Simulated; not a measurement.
# Mo2Ta2N2, HSE06: a self-consistent calculation at fixed positions

Program: an electronic-structure code (development build), plane waves with its own PAW datasets. The cell matches entry 1525430 of the Crystallography Open Database, at 1.042 times its volume per atom.

## Input

Lengths are in Å, energies in eV and positions fractional. Keys for the starting density, mixing and convergence are left out.

```yaml
crystal:
  lattice:
    - [3.123379, 0.0, 0.0]
    - [0.0, 3.123379, 0.0]
    - [0.0, 0.0, 7.90729]
  atoms:
    - { symbol: Mo, position: [0.0, 0.5, 0.9], spin: 2.0 }
    - { symbol: Mo, position: [0.5, 0.0, 0.1], spin: 2.0 }
    - { symbol: Ta, position: [0.0, 0.5, 0.335], spin: 0.0 }
    - { symbol: Ta, position: [0.5, 0.0, 0.665], spin: 0.0 }
    - { symbol: "N", position: [0.0, 0.5, 0.617], spin: 0.0 }
    - { symbol: "N", position: [0.5, 0.0, 0.383], spin: 0.0 }
kpoints:
  mp_grid: { grid: [6, 6, 3], shift: [0, 0, 0] }
magnetization:
  spin_polarized: true
scf:
  occupations: { method: cold, width: 0.1411 }
hamiltonian:
  pseudopotentials: { kind: paw }
  xc: hse06
basis:
  ecutwfc: 420
```

## Result

- Free energy: -30553.8553 eV per cell, -5092.3092 eV per atom (its zero depends on the PAW datasets)
- Energy extrapolated to zero smearing: -30553.8574 eV per cell
- Valence electrons: 64
- k-points at the start of the run: 20
- Spin: collinear, with every site's spin moment under 0.01 μB

Electrons near each atom are the smooth valence density's integral over a sphere (radii in Å: Mo 1.40, Ta 1.40, N 1.02). The spheres may overlap, only waves up to 11 Å⁻¹ are summed, and the values aren't ionic charges.

| Atom | Electrons |
|---|---|
| Mo 1 | 12.84 |
| Mo 2 | 12.84 |
| Ta 3 | 11.32 |
| Ta 4 | 11.32 |
| N 5 | 5.06 |
| N 6 | 5.06 |

Long-wave Fourier components of the smooth valence density, as its integral over the cell times exp(-iG·r), in electrons:

| h k l | d, Å | Re | Im |
|---|---|---|---|
| 0 0 1 | 7.907 | 1.90 | 0.00 |
| 0 0 2 | 3.954 | -1.34 | 0.00 |
| 0 1 1 | 2.905 | 0.00 | -2.32 |
| 0 1 -1 | 2.905 | 0.00 | 2.32 |
| 1 0 1 | 2.905 | 0.00 | 2.32 |
| 1 0 -1 | 2.905 | 0.00 | -2.32 |
| 0 0 3 | 2.636 | 10.2 | 0.00 |
| 0 1 2 | 2.451 | 0.00 | -14.4 |
| 0 1 -2 | 2.451 | 0.00 | 14.4 |
| 1 0 2 | 2.451 | 0.00 | 14.4 |
| 1 0 -2 | 2.451 | 0.00 | -14.4 |
| 1 1 0 | 2.209 | -23.3 | 0.00 |
| 1 -1 0 | 2.209 | -23.3 | 0.00 |
| 1 1 1 | 2.127 | -0.32 | 0.00 |

This state isn't known to be the ground state.
